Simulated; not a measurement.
# O2Sb4Ba4Mn4, r2SCAN: a self-consistent calculation at fixed positions

Program: an electronic-structure code (development build), plane waves with its own PAW datasets. The cell is a slab in vacuum. It was generated, and needn't be a real material.

## Input

Lengths are in Å, energies in eV and positions fractional. Keys for the starting density, mixing and convergence are left out.

```yaml
crystal:
  lattice:
    - [4.721306, 0.0, 0.0]
    - [-2.438813, -20.325042, 0.0]
    - [0.0, 0.0, 12.263075]
  atoms:
    - { symbol: O, position: [0.563409, 0.258871, 0.07214] }
    - { symbol: O, position: [0.306006, 0.75308, 0.013477] }
    - { symbol: Sb, position: [0.259429, 0.645844, 0.273645] }
    - { symbol: Sb, position: [0.007162, 0.141627, 0.218909] }
    - { symbol: Sb, position: [0.397485, 0.910106, 0.185596] }
    - { symbol: Sb, position: [0.14188, 0.404633, 0.131607] }
    - { symbol: Ba, position: [0.81979, 0.767563, 0.126057] }
    - { symbol: Ba, position: [0.59317, 0.287462, 0.279811] }
    - { symbol: Ba, position: [0.93272, 0.003906, 0.042709] }
    - { symbol: Ba, position: [0.71564, 0.526283, 0.203647] }
    - { symbol: Mn, position: [0.616606, 0.355627, 0.037056] }
    - { symbol: Mn, position: [0.87292, 0.886635, 0.302317] }
    - { symbol: Mn, position: [0.526008, 0.164325, 0.108751] }
    - { symbol: Mn, position: [0.261872, 0.656329, 0.053403] }
kpoints:
  mp_grid: { grid: [4, 1, 1], shift: [0.0, 0.5, 0.0] }
magnetization:
  spin_polarized: false
scf:
  occupations: { method: fermi_dirac, width: 0.0103 }
  lower_state_search: "off"
hamiltonian:
  pseudopotentials: { kind: paw }
  xc: r2scan
basis:
  ecutwfc: 500
```

## Result

- Free energy: -66594.7940 eV per cell, -4756.7710 eV per atom (its zero depends on the PAW datasets)
- Energy extrapolated to zero smearing: -66594.7909 eV per cell
- Valence electrons: 172
- k-points at the start of the run: 3
- Spin: not polarised

Electrons near each atom are the smooth valence density's integral over a sphere (radii in Å: O 0.95, Sb 1.40, Ba 1.40, Mn 1.40). The spheres may overlap, only waves up to 11 Å⁻¹ are summed, and the values aren't ionic charges.

| Atom | Electrons |
|---|---|
| O 1 | 5.56 |
| O 2 | 5.50 |
| Sb 3 | 13.06 |
| Sb 4 | 13.06 |
| Sb 5 | 13.11 |
| Sb 6 | 13.11 |
| Ba 7 | 7.33 |
| Ba 8 | 7.33 |
| Ba 9 | 7.31 |
| Ba 10 | 7.32 |
| Mn 11 | 14.08 |
| Mn 12 | 13.93 |
| Mn 13 | 14.17 |
| Mn 14 | 14.06 |

Long-wave Fourier components of the smooth valence density, as its integral over the cell times exp(-iG·r), in electrons:

| h k l | d, Å | Re | Im |
|---|---|---|---|
| 0 1 0 | 20.325 | 0.76 | -0.88 |
| 0 0 1 | 12.263 | 78.5 | -114 |
| 0 1 1 | 10.500 | -6.61 | -15.9 |
| 0 1 -1 | 10.500 | -8.42 | -4.57 |
| 0 2 0 | 10.162 | -20.5 | 4.04 |
| 0 2 1 | 7.825 | -12.9 | 8.50 |
| 0 2 -1 | 7.825 | -15.4 | -7.71 |
| 0 3 0 | 6.775 | 10.6 | 8.58 |
| 0 0 2 | 6.131 | -18.0 | -61.6 |
| 0 3 1 | 5.930 | 33.6 | -10.7 |
| 0 3 -1 | 5.930 | -0.73 | -25.7 |
| 0 1 2 | 5.870 | -29.8 | -2.96 |
| 0 1 -2 | 5.870 | 3.91 | -11.4 |
| 0 2 2 | 5.250 | -13.6 | 8.54 |

This state isn't known to be the ground state.
